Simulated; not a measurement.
# LaGaHSi, r2SCAN: a self-consistent calculation at fixed positions

Program: an electronic-structure code (development build), plane waves with its own PAW datasets. The cell is a known structure type with other elements put in, then strained and with its atoms displaced. It was generated, and needn't be a real material.

## Input

Lengths are in Å, energies in eV and positions fractional. Keys for the starting density, mixing and convergence are left out.

```yaml
crystal:
  lattice:
    - [2.089098, 3.513356, 0.033121]
    - [-2.024258, 3.47592, 0.003071]
    - [0.035894, 0.024959, 4.819077]
  atoms:
    - { symbol: La, position: [0.992923, 0.00587, 0.998483] }
    - { symbol: Ga, position: [0.656855, 0.660067, 0.528129] }
    - { symbol: H, position: [0.669199, 0.678496, 0.905307] }
    - { symbol: Si, position: [0.341468, 0.313942, 0.425228] }
kpoints:
  mp_grid: { grid: [5, 5, 4], shift: [0.0, 0.5, 0.0] }
magnetization:
  spin_polarized: false
scf:
  occupations: { method: fermi_dirac, width: 0.1377 }
hamiltonian:
  pseudopotentials: { kind: paw }
  xc: r2scan
basis:
  ecutwfc: 500
```

## Result

- Free energy: -10712.1650 eV per cell, -2678.0412 eV per atom (its zero depends on the PAW datasets)
- Energy extrapolated to zero smearing: -10712.1190 eV per cell
- Valence electrons: 29
- k-points at the start of the run: 51
- Spin: not polarised

Electrons near each atom are the smooth valence density's integral over a sphere (radii in Å: La 1.40, Ga 1.40, H 0.66, Si 1.40). The spheres may overlap, only waves up to 11 Å⁻¹ are summed, and the values aren't ionic charges.

| Atom | Electrons |
|---|---|
| La 1 | 8.24 |
| Ga 2 | 12.37 |
| H 3 | 0.69 |
| Si 4 | 3.49 |

Long-wave Fourier components of the smooth valence density, as its integral over the cell times exp(-iG·r), in electrons:

| h k l | d, Å | Re | Im |
|---|---|---|---|
| 0 0 1 | 4.819 | -5.30 | 1.32 |
| 1 0 0 | 3.573 | -1.65 | 7.79 |
| 0 1 0 | 3.516 | -1.22 | 7.33 |
| 1 1 0 | 3.494 | -0.38 | -8.23 |
| 1 0 1 | 2.895 | 6.75 | -6.67 |
| 0 1 -1 | 2.850 | 10.4 | -5.44 |
| 1 0 -1 | 2.846 | 10.5 | -5.16 |
| 1 1 1 | 2.842 | 9.33 | 6.27 |
| 0 1 1 | 2.830 | 6.22 | -6.97 |
| 1 1 -1 | 2.815 | 5.09 | 7.36 |
| 0 0 2 | 2.409 | 10.4 | -1.89 |
| 1 -1 0 | 2.056 | 9.16 | 0.28 |
| 2 1 0 | 2.043 | 8.98 | 1.17 |
| 1 0 2 | 2.014 | -0.62 | 6.84 |

This state isn't known to be the ground state.
